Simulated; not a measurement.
# Te2, PBE0 with spin-orbit coupling: a self-consistent calculation at fixed positions

Program: an electronic-structure code (development build), plane waves with its own PAW datasets. The cell is a crystal's, with a point defect. It was generated, and needn't be a real material.

## Input

Lengths are in Å, energies in eV and positions fractional. Keys for the starting density, mixing and convergence are left out.

```yaml
crystal:
  lattice:
    - [4.676494, 0.036685, 0.007509]
    - [-2.306476, 3.997105, 0.023716]
    - [0.008111, 0.034265, 5.087339]
  atoms:
    - { symbol: Te, position: [0.335042, 0.691459, 0.509517] }
    - { symbol: Te, position: [0.992409, 0.932146, 0.963372] }
kpoints:
  mp_grid: { grid: [3, 3, 2], shift: [0, 0, 0] }
magnetization:
  noncollinear: true
  spin_orbit: true
scf:
  occupations: { method: fermi_dirac }
hamiltonian:
  pseudopotentials: { kind: paw_fr }
  xc: pbe0
basis:
  ecutwfc: 420
```

## Result

The hybrid ran on the mesh above. Its free energy and density were then corrected to a 5×5×4 mesh, by adding the change that a PBE run showed between the two meshes.

- Free energy: -13961.0876 eV per cell, -6980.5438 eV per atom (its zero depends on the PAW datasets)
- Valence electrons: 32
- k-points at the start of the run: 10
- Spin: spinor wavefunctions, with every site's spin moment under 0.01 μB

Electrons near each atom are the smooth valence density's integral over a sphere (radii in Å: Te 1.40). The spheres may overlap, only waves up to 11 Å⁻¹ are summed, and the values aren't ionic charges.

| Atom | Electrons |
|---|---|
| Te 1 | 13.77 |
| Te 2 | 13.77 |

Long-wave Fourier components of the smooth valence density, as its integral over the cell times exp(-iG·r), in electrons:

| h k l | d, Å | Re | Im |
|---|---|---|---|
| 0 0 1 | 5.087 | -0.32 | 3.73 |
| 1 0 0 | 4.069 | 5.65 | -9.40 |
| 0 1 0 | 4.015 | 6.27 | 15.3 |
| 1 -1 0 | 4.013 | 3.52 | 4.72 |
| 1 0 1 | 3.192 | 14.9 | 10.8 |
| 0 1 1 | 3.172 | 10.6 | -3.32 |
| 1 0 -1 | 3.163 | 14.0 | 6.87 |
| 1 -1 -1 | 3.157 | 14.5 | -12.9 |
| 1 -1 1 | 3.144 | 15.1 | -9.36 |
| 0 1 -1 | 3.131 | 13.4 | -6.84 |
| 0 0 2 | 2.543 | 15.1 | 2.60 |
| 1 1 0 | 2.339 | 13.4 | 2.08 |
| 2 -1 0 | 2.338 | 14.1 | -1.39 |
| 1 -2 0 | 2.307 | 11.7 | -3.01 |

This state isn't known to be the ground state.
